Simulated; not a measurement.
# Au4Ba2P8, PBE: a self-consistent calculation at fixed positions

Program: an electronic-structure code (development build), plane waves with its own PAW datasets. The cell is a slab in vacuum. It was generated, and needn't be a real material.

## Input

Lengths are in Å, energies in eV and positions fractional. Keys for the starting density, mixing and convergence are left out.

```yaml
crystal:
  lattice:
    - [5.532897, 0.0, 0.0]
    - [1.975057, -5.478616, 0.0]
    - [0.0, 0.0, 22.758628]
  atoms:
    - { symbol: Au, position: [0.201386, 0.416065, 0.431099] }
    - { symbol: Au, position: [0.164731, 0.429014, 0.118286] }
    - { symbol: Au, position: [0.67075, 0.403889, 0.361782] }
    - { symbol: Au, position: [0.177112, 0.910902, 0.190169] }
    - { symbol: Ba, position: [0.201268, 0.400558, 0.281012] }
    - { symbol: Ba, position: [0.171877, 0.921969, 0.03637] }
    - { symbol: P, position: [0.019488, 0.863316, 0.439673] }
    - { symbol: P, position: [0.363033, 0.964587, 0.439766] }
    - { symbol: P, position: [0.719918, 0.575331, 0.11547] }
    - { symbol: P, position: [0.624371, 0.231729, 0.112605] }
    - { symbol: P, position: [0.843211, 0.976203, 0.348283] }
    - { symbol: P, position: [0.507498, 0.845382, 0.348737] }
    - { symbol: P, position: [0.61242, 0.742204, 0.201259] }
    - { symbol: P, position: [0.725867, 0.099674, 0.201068] }
kpoints:
  mp_grid: { grid: [4, 4, 1], shift: [0.0, 0.5, 0.0] }
magnetization:
  spin_polarized: false
scf:
  occupations: { method: fermi_dirac }
  lower_state_search: "off"
hamiltonian:
  pseudopotentials: { kind: paw }
  xc: pbe
basis:
  ecutwfc: 420
```

## Result

- Free energy: -70546.1004 eV per cell, -5039.0072 eV per atom (its zero depends on the PAW datasets)
- Energy extrapolated to zero smearing: -70546.0181 eV per cell
- Valence electrons: 136
- k-points at the start of the run: 8
- Spin: not polarised

Electrons near each atom are the smooth valence density's integral over a sphere (radii in Å: Au 1.40, Ba 1.40, P 1.39). The spheres may overlap, only waves up to 11 Å⁻¹ are summed, and the values aren't ionic charges.

| Atom | Electrons |
|---|---|
| Au 1 | 17.82 |
| Au 2 | 17.97 |
| Au 3 | 17.92 |
| Au 4 | 18.00 |
| Ba 5 | 7.33 |
| Ba 6 | 7.29 |
| P 7 | 4.60 |
| P 8 | 4.63 |
| P 9 | 4.86 |
| P 10 | 4.80 |
| P 11 | 4.68 |
| P 12 | 4.67 |
| P 13 | 4.78 |
| P 14 | 4.71 |

Long-wave Fourier components of the smooth valence density, as its integral over the cell times exp(-iG·r), in electrons:

| h k l | d, Å | Re | Im |
|---|---|---|---|
| 0 0 1 | 22.759 | -5.48 | -91.8 |
| 0 0 2 | 11.379 | -5.92 | 1.16 |
| 0 0 3 | 7.586 | -12.5 | -42.8 |
| 0 0 4 | 5.690 | -34.4 | 21.6 |
| 0 1 0 | 5.479 | -16.4 | -9.93 |
| 0 1 1 | 5.327 | 6.30 | 18.3 |
| 0 1 -1 | 5.327 | 18.1 | -0.90 |
| 1 0 0 | 5.205 | 10.6 | -29.3 |
| 1 0 1 | 5.074 | -6.68 | -12.5 |
| 1 0 -1 | 5.074 | 22.9 | -2.68 |
| 0 1 2 | 4.936 | 1.94 | -17.0 |
| 0 1 -2 | 4.936 | -18.2 | 8.08 |
| 1 0 2 | 4.733 | -13.1 | -21.6 |
| 1 0 -2 | 4.733 | 21.2 | 3.96 |

This state isn't known to be the ground state.
